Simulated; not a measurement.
# S4Cu2Sc2, PBE: a self-consistent calculation at fixed positions

Program: an electronic-structure code (development build), plane waves with its own PAW datasets. The cell is a slab in vacuum. It was generated, and needn't be a real material.

## Input

Lengths are in Å, energies in eV and positions fractional. Keys for the starting density, mixing and convergence are left out.

```yaml
crystal:
  lattice:
    - [6.183112, 0.0, 0.0]
    - [-0.037423, -3.692122, 0.0]
    - [0.0, 0.0, 17.933624]
  atoms:
    - { symbol: S, position: [0.75805, 0.59862, 0.087476] }
    - { symbol: S, position: [0.72835, 0.126619, 0.278412] }
    - { symbol: S, position: [0.228641, 0.09493, 0.151769] }
    - { symbol: S, position: [0.218435, 0.650564, 0.335197] }
    - { symbol: Cu, position: [0.380941, 0.620428, 0.090341], spin: 1.0 }
    - { symbol: Cu, position: [0.373328, 0.12039, 0.279302], spin: 1.0 }
    - { symbol: Sc, position: [0.00299, 0.096642, 0.032619] }
    - { symbol: Sc, position: [0.983204, 0.615679, 0.218623] }
kpoints:
  mp_grid: { grid: [3, 5, 1], shift: [0.0, 0.5, 0.0] }
magnetization:
  spin_polarized: true
scf:
  occupations: { method: fermi_dirac }
hamiltonian:
  pseudopotentials: { kind: paw }
  xc: pbe
basis:
  ecutwfc: 420
```

## Result

- Free energy: -21135.7933 eV per cell, -2641.9742 eV per atom (its zero depends on the PAW datasets)
- Energy extrapolated to zero smearing: -21135.7195 eV per cell
- Valence electrons: 84
- k-points at the start of the run: 8
- Spin: collinear
- Total spin moment of the cell: about 0.8 μB

Electrons near each atom are the smooth valence density's integral over a sphere (radii in Å: S 1.32, Cu 1.40, Sc 1.40). The spheres may overlap, only waves up to 11 Å⁻¹ are summed, and the values aren't ionic charges. The spin moments are the program's own, from other spheres that don't overlap.

| Atom | Electrons | Spin moment, μB |
|---|---|---|
| S 1 | 5.36 | 0.01 |
| S 2 | 5.29 | -0.01 |
| S 3 | 5.49 | 0.02 |
| S 4 | 5.25 | 0.00 |
| Cu 5 | 18.48 | 0.03 |
| Cu 6 | 18.71 | -0.01 |
| Sc 7 | 9.43 | 0.20 |
| Sc 8 | 9.50 | 0.01 |

Long-wave Fourier components of the smooth valence density, as its integral over the cell times exp(-iG·r), in electrons:

| h k l | d, Å | Re | Im |
|---|---|---|---|
| 0 0 1 | 17.934 | 29.3 | -60.1 |
| 0 0 2 | 8.967 | -16.5 | -21.3 |
| 1 0 0 | 6.183 | -5.68 | -23.6 |
| 0 0 3 | 5.978 | 11.6 | -2.58 |
| 1 0 1 | 5.845 | -16.2 | 2.47 |
| 1 0 -1 | 5.845 | 20.6 | -12.1 |
| 1 0 2 | 5.090 | 2.11 | 6.84 |
| 1 0 -2 | 5.090 | 9.52 | 6.83 |
| 0 0 4 | 4.483 | 8.13 | -31.3 |
| 1 0 3 | 4.298 | -4.92 | -0.54 |
| 1 0 -3 | 4.298 | 0.13 | -6.78 |
| 0 1 0 | 3.692 | 0.79 | 1.29 |
| 1 0 4 | 3.630 | -3.96 | 19.6 |
| 1 0 -4 | 3.630 | 20.0 | -11.5 |

This state isn't known to be the ground state.
